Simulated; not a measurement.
# LiBe2B2O6, r2SCAN: a self-consistent calculation at fixed positions

Program: an electronic-structure code (development build), plane waves with its own PAW datasets. The cell is a crystal's, with a point defect. It was generated, and needn't be a real material.

## Input

Lengths are in Å, energies in eV and positions fractional. Keys for the starting density, mixing and convergence are left out.

```yaml
crystal:
  lattice:
    - [4.529962, 0.004627, -0.012501]
    - [2.227356, 4.020937, 0.028174]
    - [1.769468, 1.509459, 5.334891]
  atoms:
    - { symbol: Li, position: [0.740973, 0.120212, 0.155574] }
    - { symbol: Be, position: [0.349988, 0.732343, 0.342279] }
    - { symbol: Be, position: [0.622106, 0.276849, 0.654088] }
    - { symbol: B, position: [0.072316, 0.39815, 0.271998] }
    - { symbol: B, position: [0.929784, 0.599884, 0.728521] }
    - { symbol: O, position: [0.126907, 0.694695, 0.213467] }
    - { symbol: O, position: [0.876321, 0.316635, 0.793849] }
    - { symbol: O, position: [0.334879, 0.089538, 0.26918] }
    - { symbol: O, position: [0.668858, 0.908876, 0.748134] }
    - { symbol: O, position: [0.267689, 0.567647, 0.666653] }
    - { symbol: O, position: [0.757042, 0.414862, 0.345824] }
kpoints:
  mp_grid: { grid: [5, 5, 4], shift: [0.0, 0.5, 0.0] }
magnetization:
  spin_polarized: false
scf:
  occupations: { method: cold, width: 0.221 }
  lower_state_search: "off"
hamiltonian:
  pseudopotentials: { kind: paw }
  xc: r2scan
basis:
  ecutwfc: 500
```

## Result

- Free energy: -4126.7874 eV per cell, -375.1625 eV per atom (its zero depends on the PAW datasets)
- Energy extrapolated to zero smearing: -4126.7947 eV per cell
- Valence electrons: 49
- k-points at the start of the run: 51
- Spin: not polarised

Electrons near each atom are the smooth valence density's integral over a sphere (radii in Å: Li 1.40, Be 1.31, B 1.15, O 0.95). The spheres may overlap, only waves up to 11 Å⁻¹ are summed, and the values aren't ionic charges.

| Atom | Electrons |
|---|---|
| Li 1 | 3.90 |
| Be 2 | 4.92 |
| Be 3 | 5.15 |
| B 4 | 5.58 |
| B 5 | 5.47 |
| O 6 | 5.95 |
| O 7 | 5.89 |
| O 8 | 6.04 |
| O 9 | 5.92 |
| O 10 | 5.96 |
| O 11 | 6.04 |

Long-wave Fourier components of the smooth valence density, as its integral over the cell times exp(-iG·r), in electrons:

| h k l | d, Å | Re | Im |
|---|---|---|---|
| 0 0 1 | 5.327 | -4.44 | -1.85 |
| 1 0 0 | 3.918 | 3.40 | 1.93 |
| 0 1 0 | 3.858 | -5.32 | -1.73 |
| 1 1 1 | 3.759 | -3.62 | -0.11 |
| 0 1 1 | 3.647 | 2.53 | -2.18 |
| 1 1 0 | 3.611 | -0.33 | 1.39 |
| 1 0 1 | 3.401 | -4.95 | 0.85 |
| 1 0 -1 | 2.958 | 8.42 | 1.73 |
| 0 1 -1 | 2.777 | 5.65 | 1.55 |
| 1 1 2 | 2.718 | 16.6 | -3.09 |
| 0 0 2 | 2.663 | -21.9 | -0.07 |
| 1 1 -1 | 2.556 | 1.75 | 2.07 |
| 0 1 2 | 2.551 | 6.03 | -0.76 |
| 1 0 2 | 2.368 | -8.38 | 0.50 |

This state isn't known to be the ground state.
